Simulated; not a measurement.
# Sb4Co2O10, r2SCAN: a self-consistent calculation at fixed positions

Program: an electronic-structure code (development build), plane waves with its own PAW datasets. The cell is a known structure type with other elements put in, then strained and with its atoms displaced. It was generated, and needn't be a real material.

## Input

Lengths are in Å, energies in eV and positions fractional. Keys for the starting density, mixing and convergence are left out.

```yaml
crystal:
  lattice:
    - [0.027219, 4.690633, -0.055685]
    - [8.946011, -2.294231, 0.067305]
    - [0.467752, 0.066453, -5.542346]
  atoms:
    - { symbol: Sb, position: [0.883354, 0.322072, 0.832402] }
    - { symbol: Sb, position: [0.574886, 0.679733, 0.647839] }
    - { symbol: Sb, position: [0.140522, 0.680075, 0.151437] }
    - { symbol: Sb, position: [0.461593, 0.334916, 0.360697] }
    - { symbol: Co, position: [0.382887, 0.999361, 0.728869] }
    - { symbol: Co, position: [0.613869, 0.005208, 0.255802] }
    - { symbol: O, position: [0.046654, 0.005832, 0.744319] }
    - { symbol: O, position: [0.967171, 0.986124, 0.250873] }
    - { symbol: O, position: [0.543296, 0.148036, 0.973621] }
    - { symbol: O, position: [0.423243, 0.871118, 0.52577] }
    - { symbol: O, position: [0.403926, 0.856837, 0.023221] }
    - { symbol: O, position: [0.5519, 0.127926, 0.479217] }
    - { symbol: O, position: [0.628695, 0.410325, 0.635985] }
    - { symbol: O, position: [0.218893, 0.590224, 0.834281] }
    - { symbol: O, position: [0.372431, 0.584525, 0.348495] }
    - { symbol: O, position: [0.797779, 0.412989, 0.14731] }
kpoints:
  mp_grid: { grid: [4, 2, 3], shift: [0.5, 0.5, 0.0] }
magnetization:
  spin_polarized: false
scf:
  occupations: { method: methfessel_paxton, width: 0.0189 }
  lower_state_search: "off"
hamiltonian:
  pseudopotentials: { kind: paw }
  xc: r2scan
basis:
  ecutwfc: 500
```

## Result

- Free energy: -41934.2424 eV per cell, -2620.8901 eV per atom (its zero depends on the PAW datasets)
- Energy extrapolated to zero smearing: -41934.2423 eV per cell
- Valence electrons: 154
- k-points at the start of the run: 12
- Spin: not polarised

Electrons near each atom are the smooth valence density's integral over a sphere (radii in Å: Sb 1.40, Co 1.39, O 0.95). The spheres may overlap, only waves up to 11 Å⁻¹ are summed, and the values aren't ionic charges.

| Atom | Electrons |
|---|---|
| Sb 1 | 13.26 |
| Sb 2 | 13.20 |
| Sb 3 | 13.61 |
| Sb 4 | 13.59 |
| Co 5 | 18.58 |
| Co 6 | 17.64 |
| O 7 | 5.62 |
| O 8 | 5.50 |
| O 9 | 5.67 |
| O 10 | 5.77 |
| O 11 | 5.78 |
| O 12 | 5.79 |
| O 13 | 5.91 |
| O 14 | 5.79 |
| O 15 | 5.82 |
| O 16 | 5.79 |

Long-wave Fourier components of the smooth valence density, as its integral over the cell times exp(-iG·r), in electrons:

| h k l | d, Å | Re | Im |
|---|---|---|---|
| 0 1 0 | 8.931 | 14.7 | 0.35 |
| 0 0 1 | 5.543 | -5.46 | 1.13 |
| 0 1 1 | 4.887 | -0.02 | 1.41 |
| 0 1 -1 | 4.550 | -3.04 | 0.72 |
| 1 0 0 | 4.546 | -40.4 | -1.97 |
| 1 -1 0 | 4.525 | -40.2 | -3.16 |
| 0 2 0 | 4.465 | 18.9 | 1.17 |
| 1 1 0 | 3.701 | 6.01 | -1.65 |
| 1 -2 0 | 3.667 | 3.78 | -2.92 |
| 0 2 1 | 3.621 | -4.24 | -3.50 |
| 1 0 1 | 3.592 | 30.9 | -0.74 |
| 1 -1 1 | 3.510 | -16.8 | 2.34 |
| 1 -1 -1 | 3.501 | -27.9 | 0.76 |
| 1 0 -1 | 3.443 | 20.2 | -3.27 |

This state isn't known to be the ground state.
